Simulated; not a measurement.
# ScSn2Ag2HGaCa, a composed functional: a self-consistent calculation at fixed positions

Program: an electronic-structure code (development build), plane waves with its own PAW datasets. The cell is a stack of two films. It was generated, and needn't be a real material.

## Input

Lengths are in Å, energies in eV and positions fractional. Keys for the starting density, mixing and convergence are left out.

```yaml
crystal:
  lattice:
    - [4.711693, -0.00555, 0.01247]
    - [-0.005903, 5.012855, -0.000428]
    - [0.020874, -0.000673, 7.935263]
  atoms:
    - { symbol: Sc, position: [0.693162, 0.432634, 0.114464] }
    - { symbol: Sn, position: [0.214595, 0.931772, 0.075989] }
    - { symbol: Ag, position: [0.718389, 0.943904, 0.331162] }
    - { symbol: Ag, position: [0.241062, 0.42721, 0.369646] }
    - { symbol: H, position: [0.648465, 0.163622, 0.777626] }
    - { symbol: Sn, position: [0.106031, 0.640512, 0.580623] }
    - { symbol: Ga, position: [0.605422, 0.780023, 0.743686] }
    - { symbol: Ca, position: [0.090846, 0.185001, 0.882133] }
kpoints:
  mp_grid: { grid: [4, 4, 3], shift: [0.0, 0.5, 0.0] }
magnetization:
  spin_polarized: false
scf:
  occupations: { method: gaussian, width: 0.0188 }
  lower_state_search: "off"
hamiltonian:
  pseudopotentials: { kind: paw }
  xc: { exchange: b88, correlation: pbe }
basis:
  ecutwfc: 420
```

## Result

- Free energy: -35069.4729 eV per cell, -4383.6841 eV per atom (its zero depends on the PAW datasets)
- Energy extrapolated to zero smearing: -35069.4719 eV per cell
- Valence electrons: 101
- k-points at the start of the run: 24
- Spin: not polarised

Electrons near each atom are the smooth valence density's integral over a sphere (radii in Å: Sc 1.40, Sn 1.40, Ag 1.40, H 0.66, Ga 1.40, Ca 1.40). The spheres may overlap, only waves up to 11 Å⁻¹ are summed, and the values aren't ionic charges.

| Atom | Electrons |
|---|---|
| Sc 1 | 9.34 |
| Sn 2 | 12.58 |
| Ag 3 | 17.92 |
| Ag 4 | 18.43 |
| H 5 | 0.60 |
| Sn 6 | 12.73 |
| Ga 7 | 11.85 |
| Ca 8 | 9.10 |

Long-wave Fourier components of the smooth valence density, as its integral over the cell times exp(-iG·r), in electrons:

| h k l | d, Å | Re | Im |
|---|---|---|---|
| 0 0 1 | 7.935 | -6.96 | -15.6 |
| 0 1 0 | 5.013 | 1.60 | 11.3 |
| 1 0 0 | 4.712 | 2.99 | -6.45 |
| 0 1 -1 | 4.238 | 22.9 | -7.93 |
| 0 1 1 | 4.238 | 3.57 | -9.85 |
| 1 0 1 | 4.061 | -0.90 | 4.11 |
| 1 0 -1 | 4.042 | -2.16 | 0.42 |
| 0 0 2 | 3.968 | -7.11 | 9.52 |
| 1 -1 0 | 3.437 | 5.20 | 20.6 |
| 1 1 0 | 3.429 | -11.8 | 8.81 |
| 1 -1 1 | 3.159 | 6.82 | -24.9 |
| 1 1 1 | 3.152 | 32.7 | -36.2 |
| 1 -1 -1 | 3.150 | 1.74 | -21.5 |
| 1 1 -1 | 3.143 | -1.71 | -31.8 |

This state isn't known to be the ground state.
